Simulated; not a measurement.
# Cs8Cd4Cl16, a composed functional: a self-consistent calculation at fixed positions

Program: an electronic-structure code (development build), plane waves with its own PAW datasets. The cell is a slab in vacuum. It was generated, and needn't be a real material.

## Input

Lengths are in Å, energies in eV and positions fractional. Keys for the starting density, mixing and convergence are left out.

```yaml
crystal:
  lattice:
    - [5.403508, 0.0, 0.0]
    - [0.180622, -5.278447, 0.0]
    - [0.0, 0.0, 46.99786779]
  atoms:
    - { symbol: Cs, position: [0.74741, 0.744957, 0.28328757] }
    - { symbol: Cs, position: [0.269361, 0.228062, 0.45846863] }
    - { symbol: Cs, position: [0.757782, 0.720816, 0.63754802] }
    - { symbol: Cs, position: [0.271727, 0.22288, 0.81552046] }
    - { symbol: Cs, position: [0.743161, 0.738387, 0.1884916] }
    - { symbol: Cs, position: [0.293905, 0.253584, 0.35633705] }
    - { symbol: Cs, position: [0.722713, 0.706504, 0.53262951] }
    - { symbol: Cs, position: [0.26958, 0.24041, 0.71764704] }
    - { symbol: Cd, position: [0.271762, 0.244788, 0.23356595] }
    - { symbol: Cd, position: [0.732678, 0.765018, 0.40993836] }
    - { symbol: Cd, position: [0.224699, 0.266445, 0.58729158] }
    - { symbol: Cd, position: [0.762076, 0.724278, 0.76165974] }
    - { symbol: Cl, position: [0.267187, 0.21529, 0.18085927] }
    - { symbol: Cl, position: [0.748059, 0.717425, 0.35765545] }
    - { symbol: Cl, position: [0.312222, 0.209096, 0.53510195] }
    - { symbol: Cl, position: [0.778694, 0.818618, 0.70598666] }
    - { symbol: Cl, position: [0.259425, 0.227157, 0.28536378] }
    - { symbol: Cl, position: [0.793947, 0.738264, 0.46476123] }
    - { symbol: Cl, position: [0.293498, 0.172155, 0.64000981] }
    - { symbol: Cl, position: [0.781592, 0.801193, 0.81914073] }
    - { symbol: Cl, position: [0.756204, 0.250123, 0.23468979] }
    - { symbol: Cl, position: [0.230198, 0.778951, 0.40628877] }
    - { symbol: Cl, position: [0.744299, 0.289152, 0.59484839] }
    - { symbol: Cl, position: [0.244075, 0.770925, 0.75452048] }
    - { symbol: Cl, position: [0.303346, 0.738319, 0.23326389] }
    - { symbol: Cl, position: [0.702665, 0.280606, 0.41103288] }
    - { symbol: Cl, position: [0.264667, 0.817368, 0.58764872] }
    - { symbol: Cl, position: [0.756974, 0.237099, 0.75514237] }
kpoints:
  mp_grid: { grid: [4, 4, 1], shift: [0.0, 0.0, 0.0] }
magnetization:
  spin_polarized: false
scf:
  occupations: { method: fermi_dirac }
  lower_state_search: "off"
hamiltonian:
  pseudopotentials: { kind: paw }
  xc: { exchange: slater, correlation: lyp }
efield:
  axis: 3
  dipole_correction: true
basis:
  ecutwfc: 420
```

## Result

- Free energy: -92214.5111 eV per cell, -3293.3754 eV per atom (its zero depends on the PAW datasets)
- Energy extrapolated to zero smearing: -92214.5107 eV per cell
- Valence electrons: 264
- k-points at the start of the run: 10
- Spin: not polarised

Electrons near each atom are the smooth valence density's integral over a sphere (radii in Å: Cs 1.40, Cd 1.40, Cl 1.28). The spheres may overlap, only waves up to 11 Å⁻¹ are summed, and the values aren't ionic charges.

| Atom | Electrons |
|---|---|
| Cs 1 | 6.64 |
| Cs 2 | 6.64 |
| Cs 3 | 6.66 |
| Cs 4 | 6.63 |
| Cs 5 | 6.65 |
| Cs 6 | 6.64 |
| Cs 7 | 6.64 |
| Cs 8 | 6.68 |
| Cd 9 | 18.72 |
| Cd 10 | 18.65 |
| Cd 11 | 18.71 |
| Cd 12 | 18.56 |
| Cl 13 | 6.14 |
| Cl 14 | 6.15 |
| Cl 15 | 6.15 |
| Cl 16 | 6.12 |
| Cl 17 | 6.16 |
| Cl 18 | 6.13 |
| Cl 19 | 6.14 |
| Cl 20 | 6.10 |
| Cl 21 | 6.16 |
| Cl 22 | 6.14 |
| Cl 23 | 6.15 |
| Cl 24 | 6.15 |
| Cl 25 | 6.18 |
| Cl 26 | 6.17 |
| Cl 27 | 6.19 |
| Cl 28 | 6.15 |

Long-wave Fourier components of the smooth valence density, as its integral over the cell times exp(-iG·r), in electrons:

| h k l | d, Å | Re | Im |
|---|---|---|---|
| 0 0 1 | 46.998 | -97.6 | -1.10 |
| 0 0 2 | 23.499 | -65.1 | -2.45 |
| 0 0 3 | 15.666 | -14.0 | 0.40 |
| 0 0 4 | 11.749 | 27.1 | 5.35 |
| 0 0 5 | 9.400 | 80.9 | 1.52 |
| 0 0 6 | 7.833 | -78.5 | -9.05 |
| 0 0 7 | 6.714 | 4.71 | -2.97 |
| 0 0 8 | 5.875 | 15.8 | 9.47 |
| 1 0 0 | 5.400 | -9.22 | 0.91 |
| 1 0 1 | 5.365 | -11.2 | 8.31 |
| 1 0 -1 | 5.365 | 19.9 | -10.9 |
| 0 1 0 | 5.278 | 6.87 | -0.64 |
| 1 0 2 | 5.263 | -33.3 | -2.09 |
| 1 0 -2 | 5.263 | 35.2 | 1.01 |

This state isn't known to be the ground state.
